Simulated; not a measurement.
# H12Zn2Mg4Sn8Ta4, PBE: a self-consistent calculation at fixed positions

Program: an electronic-structure code (development build), plane waves with its own PAW datasets. The cell is a stack of two films. It was generated, and needn't be a real material.

## Input

Lengths are in Å, energies in eV and positions fractional. Keys for the starting density, mixing and convergence are left out.

```yaml
crystal:
  lattice:
    - [5.187576, -0.00149, 0.000893]
    - [-2.592488, -4.526666, -0.000922]
    - [0.003278, 0.002, 19.029333]
  atoms:
    - { symbol: H, position: [0.888809, 0.076361, 0.058774] }
    - { symbol: H, position: [0.502073, 0.370126, 0.211661] }
    - { symbol: H, position: [0.682781, 0.226802, 0.138453] }
    - { symbol: H, position: [0.351492, 0.545546, 0.301765] }
    - { symbol: H, position: [0.24157, 0.745296, 0.136049] }
    - { symbol: H, position: [0.860144, 0.10123, 0.301263] }
    - { symbol: H, position: [0.392166, 0.609461, 0.070594] }
    - { symbol: H, position: [0.037962, 0.911781, 0.218524] }
    - { symbol: H, position: [0.903529, 0.624819, 0.051903] }
    - { symbol: H, position: [0.539963, 0.952698, 0.213718] }
    - { symbol: H, position: [0.205465, 0.230396, 0.145272] }
    - { symbol: H, position: [0.871806, 0.579081, 0.300112] }
    - { symbol: Zn, position: [0.719479, 0.724803, 0.021368] }
    - { symbol: Zn, position: [0.394317, 0.075549, 0.176981] }
    - { symbol: Mg, position: [0.383629, 0.086865, 0.065181] }
    - { symbol: Mg, position: [0.029581, 0.40006, 0.215876] }
    - { symbol: Mg, position: [0.707571, 0.732564, 0.135131] }
    - { symbol: Mg, position: [0.366961, 0.067231, 0.295391] }
    - { symbol: Sn, position: [0.150563, 0.973666, 0.606912] }
    - { symbol: Sn, position: [0.823204, 0.359028, 0.599653] }
    - { symbol: Sn, position: [0.312403, 0.838589, 0.914278] }
    - { symbol: Sn, position: [0.645141, 0.452938, 0.921574] }
    - { symbol: Ta, position: [0.015585, 0.662604, 0.759392] }
    - { symbol: Ta, position: [0.008673, 0.650899, 0.449198] }
    - { symbol: Ta, position: [0.502795, 0.171405, 0.757066] }
    - { symbol: Ta, position: [0.013075, 0.148407, 0.44735] }
    - { symbol: Sn, position: [0.527865, 0.702098, 0.504844] }
    - { symbol: Sn, position: [0.483432, 0.686103, 0.716094] }
    - { symbol: Sn, position: [0.497684, 0.135377, 0.403183] }
    - { symbol: Sn, position: [0.00222, 0.1662, 0.810836] }
kpoints:
  mp_grid: { grid: [4, 4, 1], shift: [0.0, 0.0, 0.5] }
magnetization:
  spin_polarized: false
scf:
  occupations: { method: fermi_dirac }
  lower_state_search: "off"
hamiltonian:
  pseudopotentials: { kind: paw }
  xc: pbe
basis:
  ecutwfc: 420
```

## Result

- Free energy: -102425.7906 eV per cell, -3414.1930 eV per atom (its zero depends on the PAW datasets)
- Energy extrapolated to zero smearing: -102425.6048 eV per cell
- Valence electrons: 240
- k-points at the start of the run: 10
- Spin: not polarised

Electrons near each atom are the smooth valence density's integral over a sphere (radii in Å: H 0.66, Zn 1.40, Mg 1.40, Sn 1.40, Ta 1.40). The spheres may overlap, only waves up to 11 Å⁻¹ are summed, and the values aren't ionic charges.

| Atom | Electrons |
|---|---|
| H 1 | 0.63 |
| H 2 | 0.72 |
| H 3 | 0.75 |
| H 4 | 0.54 |
| H 5 | 0.67 |
| H 6 | 0.56 |
| H 7 | 0.65 |
| H 8 | 0.65 |
| H 9 | 0.75 |
| H 10 | 0.78 |
| H 11 | 0.69 |
| H 12 | 0.55 |
| Zn 13 | 12.15 |
| Zn 14 | 12.86 |
| Mg 15 | 9.14 |
| Mg 16 | 8.85 |
| Mg 17 | 9.15 |
| Mg 18 | 9.45 |
| Sn 19 | 12.22 |
| Sn 20 | 12.21 |
| Sn 21 | 12.22 |
| Sn 22 | 12.38 |
| Ta 23 | 11.49 |
| Ta 24 | 11.39 |
| Ta 25 | 11.45 |
| Ta 26 | 11.39 |
| Sn 27 | 12.44 |
| Sn 28 | 12.59 |
| Sn 29 | 12.78 |
| Sn 30 | 12.46 |

Long-wave Fourier components of the smooth valence density, as its integral over the cell times exp(-iG·r), in electrons:

| h k l | d, Å | Re | Im |
|---|---|---|---|
| 0 0 1 | 19.029 | -7.41 | 14.5 |
| 0 0 2 | 9.515 | 1.21 | -2.12 |
| 0 0 3 | 6.343 | -23.3 | -21.2 |
| 0 0 4 | 4.757 | 12.2 | 20.4 |
| 0 1 0 | 4.527 | 18.0 | 3.25 |
| 1 0 0 | 4.502 | -17.3 | -3.35 |
| 1 -1 0 | 4.500 | -12.3 | -35.3 |
| 0 1 -1 | 4.405 | 9.47 | 24.2 |
| 0 1 1 | 4.404 | -13.5 | -3.09 |
| 1 0 1 | 4.382 | -24.1 | 15.6 |
| 1 0 -1 | 4.381 | -13.2 | -3.68 |
| 1 -1 1 | 4.380 | 4.38 | -8.99 |
| 1 -1 -1 | 4.379 | 17.4 | -9.48 |
| 0 1 -2 | 4.088 | -15.5 | 21.4 |

This state isn't known to be the ground state.
